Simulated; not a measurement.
# Ga4Au4Ca4, PBE: a self-consistent calculation at fixed positions

Program: an electronic-structure code (development build), plane waves with its own PAW datasets. The cell is strained, with displaced atoms. It was generated, and needn't be a real material.

## Input

Lengths are in Å, energies in eV and positions fractional. Keys for the starting density, mixing and convergence are left out.

```yaml
crystal:
  lattice:
    - [7.35234, -0.000794, -0.030559]
    - [-0.000495, 4.506853, 0.047435]
    - [-0.032451, 0.080761, 7.761823]
  atoms:
    - { symbol: Ga, position: [0.172327, 0.245018, 0.082772] }
    - { symbol: Ga, position: [0.317929, 0.738958, 0.59062] }
    - { symbol: Ga, position: [0.667749, 0.256994, 0.419347] }
    - { symbol: Ga, position: [0.810807, 0.7499, 0.938256] }
    - { symbol: Au, position: [0.272417, 0.26389, 0.40224] }
    - { symbol: Au, position: [0.193008, 0.757926, 0.900601] }
    - { symbol: Au, position: [0.805752, 0.239812, 0.077358] }
    - { symbol: Au, position: [0.72708, 0.757742, 0.606121] }
    - { symbol: Ca, position: [0.008814, 0.223944, 0.715968] }
    - { symbol: Ca, position: [0.499619, 0.76871, 0.196805] }
    - { symbol: Ca, position: [0.500311, 0.235617, 0.796453] }
    - { symbol: Ca, position: [0.01181, 0.748124, 0.294104] }
kpoints:
  mp_grid: { grid: [3, 4, 3], shift: [0.5, 0.0, 0.0] }
magnetization:
  spin_polarized: false
scf:
  occupations: { method: fermi_dirac, width: 0.0187 }
  lower_state_search: "off"
hamiltonian:
  pseudopotentials: { kind: paw }
  xc: pbe
basis:
  ecutwfc: 420
```

## Result

- Free energy: -75004.8449 eV per cell, -6250.4037 eV per atom (its zero depends on the PAW datasets)
- Energy extrapolated to zero smearing: -75004.8396 eV per cell
- Valence electrons: 168
- k-points at the start of the run: 19
- Spin: not polarised

Electrons near each atom are the smooth valence density's integral over a sphere (radii in Å: Ga 1.40, Au 1.40, Ca 1.40). The spheres may overlap, only waves up to 11 Å⁻¹ are summed, and the values aren't ionic charges.

| Atom | Electrons |
|---|---|
| Ga 1 | 12.14 |
| Ga 2 | 12.03 |
| Ga 3 | 11.93 |
| Ga 4 | 12.22 |
| Au 5 | 17.93 |
| Au 6 | 17.95 |
| Au 7 | 17.99 |
| Au 8 | 17.89 |
| Ca 9 | 8.50 |
| Ca 10 | 8.45 |
| Ca 11 | 8.46 |
| Ca 12 | 8.50 |

Long-wave Fourier components of the smooth valence density, as its integral over the cell times exp(-iG·r), in electrons:

| h k l | d, Å | Re | Im |
|---|---|---|---|
| 0 0 1 | 7.760 | 3.71 | 2.28 |
| 1 0 0 | 7.352 | 6.34 | -1.07 |
| 1 0 -1 | 5.360 | 23.9 | 3.27 |
| 1 0 1 | 5.315 | 19.9 | 2.80 |
| 0 1 0 | 4.506 | 2.90 | 0.13 |
| 0 1 1 | 3.933 | -22.1 | 1.97 |
| 0 0 2 | 3.880 | 19.8 | -0.68 |
| 0 1 -1 | 3.862 | 28.6 | -1.65 |
| 1 -1 0 | 3.842 | 2.58 | 2.00 |
| 1 1 0 | 3.842 | -0.75 | 1.99 |
| 2 0 0 | 3.676 | -45.8 | -4.39 |
| 1 -1 -1 | 3.474 | -13.2 | 1.24 |
| 1 1 1 | 3.462 | 9.18 | -1.32 |
| 1 0 -2 | 3.443 | -14.9 | 5.30 |

This state isn't known to be the ground state.
